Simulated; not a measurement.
# Sr3Ti3O9, a composed functional: a self-consistent calculation at fixed positions

Program: an electronic-structure code (development build), plane waves with its own PAW datasets. The cell is a slab in vacuum. It was generated, and needn't be a real material.

## Input

Lengths are in Å, energies in eV and positions fractional. Keys for the starting density, mixing and convergence are left out.

```yaml
crystal:
  lattice:
    - [3.951686, 0.0, 0.0]
    - [0.019624, -3.939021, 0.0]
    - [0.0, 0.0, 24.00172]
  atoms:
    - { symbol: Sr, position: [0.989293, 0.982362, 0.045377] }
    - { symbol: Sr, position: [0.000532, 0.044762, 0.209703] }
    - { symbol: Sr, position: [0.935881, 0.970395, 0.374808] }
    - { symbol: Ti, position: [0.523787, 0.501269, 0.120364] }
    - { symbol: Ti, position: [0.517747, 0.490338, 0.290359] }
    - { symbol: Ti, position: [0.457332, 0.492994, 0.455615] }
    - { symbol: O, position: [0.506958, 0.525909, 0.039504] }
    - { symbol: O, position: [0.480137, 0.447565, 0.213792] }
    - { symbol: O, position: [0.497778, 0.494664, 0.361694] }
    - { symbol: O, position: [0.500366, 0.017075, 0.116728] }
    - { symbol: O, position: [0.491185, 0.991345, 0.286137] }
    - { symbol: O, position: [0.484772, 0.010505, 0.451034] }
    - { symbol: O, position: [0.037237, 0.540895, 0.120042] }
    - { symbol: O, position: [0.992412, 0.615252, 0.285994] }
    - { symbol: O, position: [0.016952, 0.494644, 0.450251] }
kpoints:
  mp_grid: { grid: [5, 5, 1], shift: [0.0, 0.0, 0.0] }
magnetization:
  spin_polarized: false
scf:
  occupations: { method: fermi_dirac }
  lower_state_search: "off"
hamiltonian:
  pseudopotentials: { kind: paw }
  xc: { exchange: slater, correlation: lda }
basis:
  ecutwfc: 420
```

## Result

- Free energy: -22702.2614 eV per cell, -1513.4841 eV per atom (its zero depends on the PAW datasets)
- Energy extrapolated to zero smearing: -22702.2316 eV per cell
- Valence electrons: 120
- k-points at the start of the run: 13
- Spin: not polarised

Electrons near each atom are the smooth valence density's integral over a sphere (radii in Å: Sr 1.40, Ti 1.40, O 0.95). The spheres may overlap, only waves up to 11 Å⁻¹ are summed, and the values aren't ionic charges.

| Atom | Electrons |
|---|---|
| Sr 1 | 8.05 |
| Sr 2 | 8.09 |
| Sr 3 | 8.08 |
| Ti 4 | 11.78 |
| Ti 5 | 12.65 |
| Ti 6 | 11.72 |
| O 7 | 5.58 |
| O 8 | 5.68 |
| O 9 | 5.73 |
| O 10 | 5.69 |
| O 11 | 5.68 |
| O 12 | 5.65 |
| O 13 | 5.68 |
| O 14 | 5.66 |
| O 15 | 5.69 |

Long-wave Fourier components of the smooth valence density, as its integral over the cell times exp(-iG·r), in electrons:

| h k l | d, Å | Re | Im |
|---|---|---|---|
| 0 0 1 | 24.002 | -2.77 | -77.5 |
| 0 0 2 | 12.001 | -1.18 | 0.62 |
| 0 0 3 | 8.001 | -2.01 | -26.9 |
| 0 0 4 | 6.000 | 0.13 | -3.54 |
| 0 0 5 | 4.800 | -16.1 | -22.8 |
| 0 0 6 | 4.000 | -9.86 | 22.6 |
| 1 0 0 | 3.952 | -23.1 | -0.01 |
| 0 1 0 | 3.939 | -21.4 | 2.22 |
| 1 0 1 | 3.899 | 5.13 | 16.7 |
| 1 0 -1 | 3.899 | 2.82 | -13.1 |
| 0 1 1 | 3.887 | 5.15 | 14.3 |
| 0 1 -1 | 3.887 | 2.73 | -12.8 |
| 1 0 2 | 3.753 | -0.43 | -3.29 |
| 1 0 -2 | 3.753 | 1.17 | -1.46 |

This state isn't known to be the ground state.
